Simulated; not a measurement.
# EuAgRb2F6, PBE +U: a self-consistent calculation at fixed positions

Program: an electronic-structure code (development build), plane waves with its own PAW datasets. The cell is a known structure type with other elements put in, at an estimated volume. It was generated, and needn't be a real material.

## Input

Lengths are in Å, energies in eV and positions fractional. Keys for the starting density, mixing and convergence are left out.

```yaml
crystal:
  lattice:
    - [0.0, 4.6440806, 4.6440806]
    - [4.6440806, 0.0, 4.6440806]
    - [4.6440806, 4.6440806, 0.0]
  atoms:
    - { symbol: Eu, position: [0.0, 0.0, 0.0], spin: 6.0 }
    - { symbol: Ag, position: [0.5, 0.5, 0.5] }
    - { symbol: Rb, position: [0.25, 0.25, 0.25] }
    - { symbol: Rb, position: [0.75, 0.75, 0.75] }
    - { symbol: F, position: [0.750856972, 0.249143028, 0.249143028] }
    - { symbol: F, position: [0.249143028, 0.750856972, 0.750856972] }
    - { symbol: F, position: [0.249143028, 0.750856972, 0.249143028] }
    - { symbol: F, position: [0.750856972, 0.249143028, 0.750856972] }
    - { symbol: F, position: [0.249143028, 0.249143028, 0.750856972] }
    - { symbol: F, position: [0.750856972, 0.750856972, 0.249143028] }
kpoints:
  mp_grid: { grid: [4, 4, 4], shift: [0.0, 0.0, 0.0] }
magnetization:
  spin_polarized: true
scf:
  occupations: { method: fermi_dirac }
hamiltonian:
  pseudopotentials: { kind: paw }
  xc: pbe
  hubbard:
    projectors: all-electron-ortho-atomic
    sites: [{ species: Eu, l: f, u_eff: 2.95 }]
basis:
  ecutwfc: 420
```

## Result

- Free energy: -27752.0284 eV per cell, -2775.2028 eV per atom (its zero depends on the PAW datasets)
- Energy extrapolated to zero smearing: -27751.9793 eV per cell
- Valence electrons: 96
- k-points at the start of the run: 36 (the crystal's symmetry wasn't imposed)
- Spin: collinear
- Total spin moment of the cell: about 6.1 μB

Electrons near each atom are the smooth valence density's integral over a sphere (radii in Å: Eu 1.40, Ag 1.40, Rb 1.40, F 0.96). The spheres may overlap, only waves up to 11 Å⁻¹ are summed, and the values aren't ionic charges. The spin moments are the program's own, from other spheres that don't overlap.

| Atom | Electrons | Spin moment, μB |
|---|---|---|
| Eu 1 | 14.71 | 6.10 |
| Ag 2 | 17.85 | -0.13 |
| Rb 3 | 7.43 | 0.00 |
| Rb 4 | 7.43 | 0.00 |
| F 5 | 6.68 | -0.02 |
| F 6 | 6.68 | -0.02 |
| F 7 | 6.68 | -0.02 |
| F 8 | 6.68 | -0.02 |
| F 9 | 6.68 | -0.02 |
| F 10 | 6.68 | -0.02 |

Eigenvalues of the Hubbard occupation matrices (spin up; spin down):

- Eu 1 4f: 0.31 1.00 1.00 1.00 1.00 1.00 1.00; 0.00 0.00 0.00 0.00 0.01 0.01 0.01

Long-wave Fourier components of the smooth valence density, as its integral over the cell times exp(-iG·r), in electrons:

| h k l | d, Å | Re | Im |
|---|---|---|---|
| 0 1 0 | 5.362 | -2.69 | 0.00 |
| 1 0 0 | 5.362 | -2.69 | 0.00 |
| 1 1 1 | 5.362 | -2.69 | 0.00 |
| 0 0 1 | 5.362 | -2.69 | 0.00 |
| 0 1 1 | 4.644 | 29.0 | 0.00 |
| 1 0 1 | 4.644 | 29.0 | 0.00 |
| 1 1 0 | 4.644 | 29.0 | 0.00 |
| 1 2 1 | 3.284 | 21.5 | 0.00 |
| 2 1 1 | 3.284 | 21.5 | 0.00 |
| 0 1 -1 | 3.284 | 21.5 | 0.00 |
| 1 0 -1 | 3.284 | 21.5 | 0.00 |
| 1 1 2 | 3.284 | 21.5 | 0.00 |
| 1 -1 0 | 3.284 | 21.5 | 0.00 |
| 0 1 2 | 2.800 | -3.03 | 0.00 |

This state isn't known to be the ground state.
